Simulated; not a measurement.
# InSiTe3, PBE: a self-consistent calculation at fixed positions

Program: an electronic-structure code (development build), plane waves with its own PAW datasets. The cell is disordered. It was generated, and needn't be a real material.

## Input

Lengths are in Å, energies in eV and positions fractional. Keys for the starting density, mixing and convergence are left out.

```yaml
crystal:
  lattice:
    - [7.480157, -0.156987, -0.178544]
    - [1.157903, 7.055375, 1.38168]
    - [0.651411, 0.52407, 6.315002]
  atoms:
    - { symbol: In, position: [0.245527, 0.201053, 0.564408] }
    - { symbol: Si, position: [0.197117, 0.912869, 0.178202] }
    - { symbol: Te, position: [0.384519, 0.519729, 0.933286] }
    - { symbol: Te, position: [0.866362, 0.651731, 0.624201] }
    - { symbol: Te, position: [0.699078, 0.004278, 0.019815] }
kpoints:
  mp_grid: { grid: [3, 3, 3], shift: [0.0, 0.0, 0.5] }
magnetization:
  spin_polarized: false
scf:
  occupations: { method: fermi_dirac, width: 0.0662 }
hamiltonian:
  pseudopotentials: { kind: paw }
  xc: pbe
basis:
  ecutwfc: 420
```

## Result

- Free energy: -27166.4994 eV per cell, -5433.2999 eV per atom (its zero depends on the PAW datasets)
- Energy extrapolated to zero smearing: -27166.4345 eV per cell
- Valence electrons: 65
- k-points at the start of the run: 14
- Spin: not polarised

Electrons near each atom are the smooth valence density's integral over a sphere (radii in Å: In 1.40, Si 1.40, Te 1.40). The spheres may overlap, only waves up to 11 Å⁻¹ are summed, and the values aren't ionic charges.

| Atom | Electrons |
|---|---|
| In 1 | 11.14 |
| Si 2 | 2.42 |
| Te 3 | 13.81 |
| Te 4 | 13.78 |
| Te 5 | 13.79 |

Long-wave Fourier components of the smooth valence density, as the integral over the cell of the density times exp(-iG·r), in electrons:

| h k l | d, Å | Re | Im |
|---|---|---|---|
| 1 0 0 | 7.410 | -4.37 | 0.50 |
| 0 1 0 | 6.934 | -2.21 | 3.81 |
| 0 0 1 | 6.103 | 7.67 | 15.4 |
| 1 1 0 | 5.388 | -14.0 | 16.6 |
| 0 1 1 | 5.380 | 1.34 | -9.83 |
| 1 0 1 | 4.808 | -18.1 | 7.88 |
| 1 -1 0 | 4.790 | 16.0 | 4.18 |
| 1 1 1 | 4.643 | 21.5 | 10.4 |
| 1 0 -1 | 4.619 | -18.6 | 3.67 |
| 1 -1 -1 | 4.112 | -12.3 | 19.3 |
| 0 1 -1 | 4.057 | 6.82 | 13.7 |
| 2 0 0 | 3.705 | -18.6 | 13.8 |
| 1 1 -1 | 3.623 | 22.3 | 24.8 |
| 1 -1 1 | 3.498 | -1.53 | 34.2 |

This state isn't known to be the ground state.
